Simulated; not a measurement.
# N2Mg4F2, HSE06: a self-consistent calculation at fixed positions

Program: an electronic-structure code (development build), plane waves with its own PAW datasets. The cell is strained, with displaced atoms. It was generated, and needn't be a real material.

## Input

Lengths are in Å, energies in eV and positions fractional. Keys for the starting density, mixing and convergence are left out.

```yaml
crystal:
  lattice:
    - [-0.01701, 4.135727, 0.009834]
    - [4.156477, -0.01701, 0.018609]
    - [2.047413, 2.047562, -4.914629]
  atoms:
    - { symbol: "N", position: [0.502155, 0.506179, 0.995313] }
    - { symbol: "N", position: [0.250232, 0.744083, 0.503748] }
    - { symbol: Mg, position: [0.153271, 0.157702, 0.68168] }
    - { symbol: Mg, position: [0.90777, 0.409287, 0.184512] }
    - { symbol: Mg, position: [0.590446, 0.090695, 0.820537] }
    - { symbol: Mg, position: [0.842897, 0.840968, 0.319864] }
    - { symbol: F, position: [0.001382, 0.998306, 0.002865] }
    - { symbol: F, position: [0.748093, 0.250553, 0.500832] }
kpoints:
  mp_grid: { grid: [3, 3, 3], shift: [0, 0, 0] }
magnetization:
  spin_polarized: false
scf:
  occupations: { method: fermi_dirac }
hamiltonian:
  pseudopotentials: { kind: paw }
  xc: hse06
basis:
  ecutwfc: 420
```

## Result

The hybrid ran on the mesh above. Its free energy and density were then corrected to a 5×5×4 mesh, by adding the change that a PBE run showed between the two meshes.

- Free energy: -10071.8322 eV per cell, -1258.9790 eV per atom (its zero depends on the PAW datasets)
- Valence electrons: 64
- k-points at the start of the run: 14
- Spin: not polarised

Electrons near each atom are the smooth valence density's integral over a sphere (radii in Å: N 1.02, Mg 1.40, F 0.96). The spheres may overlap, only waves up to 11 Å⁻¹ are summed, and the values aren't ionic charges.

| Atom | Electrons |
|---|---|
| N 1 | 4.70 |
| N 2 | 4.70 |
| Mg 3 | 10.74 |
| Mg 4 | 10.87 |
| Mg 5 | 10.79 |
| Mg 6 | 10.87 |
| F 7 | 7.06 |
| F 8 | 7.07 |

Long-wave Fourier components of the smooth valence density, as its integral over the cell times exp(-iG·r), in electrons:

| h k l | d, Å | Re | Im |
|---|---|---|---|
| 0 0 1 | 4.929 | -0.10 | 0.08 |
| 0 1 0 | 3.842 | 9.95 | -9.78 |
| 1 0 0 | 3.820 | 10.2 | 10.2 |
| 0 1 1 | 3.817 | 10.2 | 10.1 |
| 1 0 1 | 3.807 | 9.70 | -10.2 |
| 1 -1 0 | 2.944 | 0.00 | 0.06 |
| 1 1 1 | 2.920 | -0.01 | 0.08 |
| 0 1 -1 | 2.589 | -10.7 | -10.8 |
| 1 0 -1 | 2.579 | -11.2 | 11.0 |
| 1 0 2 | 2.567 | -11.5 | -11.4 |
| 0 1 2 | 2.566 | -10.7 | 10.9 |
| 1 -1 1 | 2.531 | 4.55 | -0.12 |
| 1 -1 -1 | 2.524 | 5.12 | -0.14 |
| 1 1 0 | 2.523 | 5.24 | -0.11 |

This state isn't known to be the ground state.
